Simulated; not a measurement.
# YO6Ba2Nb, a composed functional: a self-consistent calculation at fixed positions

Program: an electronic-structure code (development build), plane waves with its own PAW datasets. The cell is strained, with displaced atoms. It was generated, and needn't be a real material.

## Input

Lengths are in Å, energies in eV and positions fractional. Keys for the starting density, mixing and convergence are left out.

```yaml
crystal:
  lattice:
    - [-0.106076, 4.208836, 4.072129]
    - [4.166393, -0.019045, 3.985099]
    - [4.180667, 4.13608, -0.033319]
  atoms:
    - { symbol: "Y", position: [0.99239, 0.98964, 0.007779] }
    - { symbol: O, position: [0.711575, 0.27353, 0.318278] }
    - { symbol: O, position: [0.194879, 0.775281, 0.281179] }
    - { symbol: O, position: [0.292248, 0.701815, 0.728126] }
    - { symbol: O, position: [0.751252, 0.251834, 0.719962] }
    - { symbol: O, position: [0.272218, 0.308566, 0.744934] }
    - { symbol: O, position: [0.738663, 0.714212, 0.281988] }
    - { symbol: Ba, position: [0.261819, 0.207091, 0.285685] }
    - { symbol: Ba, position: [0.737101, 0.773946, 0.748462] }
    - { symbol: Nb, position: [0.490543, 0.516808, 0.490572] }
kpoints:
  mp_grid: { grid: [2, 2, 2], shift: [0, 0, 0] }
magnetization:
  spin_polarized: false
scf:
  occupations: { method: fermi_dirac }
hamiltonian:
  pseudopotentials: { kind: paw }
  xc:
    exchange: pbe
    correlation: pbe
    exx: { coeff: 0.378, omega: 0.15 }
basis:
  ecutwfc: 420
```

## Result

The hybrid ran on the mesh above. Its free energy and density were then corrected to a 4×4×4 mesh, by adding the change that a PBE run showed between the two meshes.

- Free energy: -23737.4616 eV per cell, -2373.7462 eV per atom (its zero depends on the PAW datasets)
- Valence electrons: 80
- k-points at the start of the run: 8
- Spin: not polarised

Electrons near each atom are the smooth valence density's integral over a sphere (radii in Å: Y 1.40, O 0.95, Ba 1.40, Nb 1.40). The spheres may overlap, only waves up to 11 Å⁻¹ are summed, and the values aren't ionic charges.

| Atom | Electrons |
|---|---|
| Y 1 | 9.21 |
| O 2 | 5.90 |
| O 3 | 5.83 |
| O 4 | 5.90 |
| O 5 | 5.78 |
| O 6 | 5.93 |
| O 7 | 5.92 |
| Ba 8 | 7.37 |
| Ba 9 | 7.37 |
| Nb 10 | 13.52 |

Long-wave Fourier components of the smooth valence density, as the integral over the cell of the density times exp(-iG·r), in electrons:

| h k l | d, Å | Re | Im |
|---|---|---|---|
| 1 0 0 | 4.893 | -4.73 | 0.23 |
| 0 0 1 | 4.782 | -9.66 | -0.16 |
| 0 1 0 | 4.756 | -3.97 | 1.59 |
| 1 1 1 | 4.731 | -8.75 | 1.14 |
| 0 1 1 | 4.224 | 16.4 | -1.71 |
| 1 0 1 | 4.181 | 15.7 | -2.59 |
| 1 1 0 | 4.044 | 16.4 | 2.35 |
| 1 -1 0 | 3.004 | 10.6 | -0.57 |
| 1 0 -1 | 2.964 | 10.1 | 1.24 |
| 1 1 2 | 2.940 | 10.4 | -1.78 |
| 2 1 1 | 2.925 | 10.1 | -0.43 |
| 0 1 -1 | 2.889 | 8.82 | 3.14 |
| 1 2 1 | 2.880 | 11.1 | 2.11 |
| 1 -1 -1 | 2.574 | 9.49 | 0.91 |

This state isn't known to be the ground state.
